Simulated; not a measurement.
# Be, a composed functional: a self-consistent calculation at fixed positions

Program: an electronic-structure code (development build), plane waves with its own PAW datasets. The cell is a known structure type with other elements put in, at an estimated volume. It was generated, and needn't be a real material.

## Input

Lengths are in Å, energies in eV and positions fractional. Keys for the starting density, mixing and convergence are left out.

```yaml
crystal:
  lattice:
    - [-1.265881, 1.265881, 1.265881]
    - [1.265881, -1.265881, 1.265881]
    - [1.265881, 1.265881, -1.265881]
  atoms:
    - { symbol: Be, position: [0.0, 0.0, 0.0] }
kpoints:
  mp_grid: { grid: [10, 10, 10], shift: [0.5, 0.5, 0.5] }
magnetization:
  spin_polarized: false
scf:
  occupations: { method: fermi_dirac, width: 0.0964 }
  lower_state_search: "off"
hamiltonian:
  pseudopotentials: { kind: paw }
  xc: { exchange: slater, correlation: lda }
basis:
  ecutwfc: 420
```

## Result

- Free energy: -88.1255 eV per cell, -88.1255 eV per atom (its zero depends on the PAW datasets)
- Energy extrapolated to zero smearing: -88.1238 eV per cell
- Valence electrons: 2
- k-points at the start of the run: 44
- Spin: not polarised

Electrons near each atom are the smooth valence density's integral over a sphere (radii in Å: Be 1.31). The spheres may overlap, only waves up to 11 Å⁻¹ are summed, and the values aren't ionic charges.

| Atom | Electrons |
|---|---|
| Be 1 | 2.32 |

Long-wave Fourier components of the smooth valence density, as its integral over the cell times exp(-iG·r), in electrons:

| h k l | d, Å | Re | Im |
|---|---|---|---|
| 0 0 1 | 1.790 | -0.02 | 0.00 |
| 0 1 0 | 1.790 | -0.02 | 0.00 |
| 0 1 -1 | 1.790 | -0.02 | 0.00 |
| 1 0 0 | 1.790 | -0.02 | 0.00 |
| 1 0 -1 | 1.790 | -0.02 | 0.00 |
| 1 -1 0 | 1.790 | -0.02 | 0.00 |
| 1 1 -1 | 1.266 | -0.04 | 0.00 |
| 1 -1 1 | 1.266 | -0.04 | 0.00 |
| 1 -1 -1 | 1.266 | -0.04 | 0.00 |
| 0 1 1 | 1.034 | -0.02 | 0.00 |
| 0 1 -2 | 1.034 | -0.02 | 0.00 |
| 0 2 -1 | 1.034 | -0.02 | 0.00 |
| 1 0 1 | 1.034 | -0.02 | 0.00 |
| 1 0 -2 | 1.034 | -0.02 | 0.00 |

This state isn't known to be the ground state.
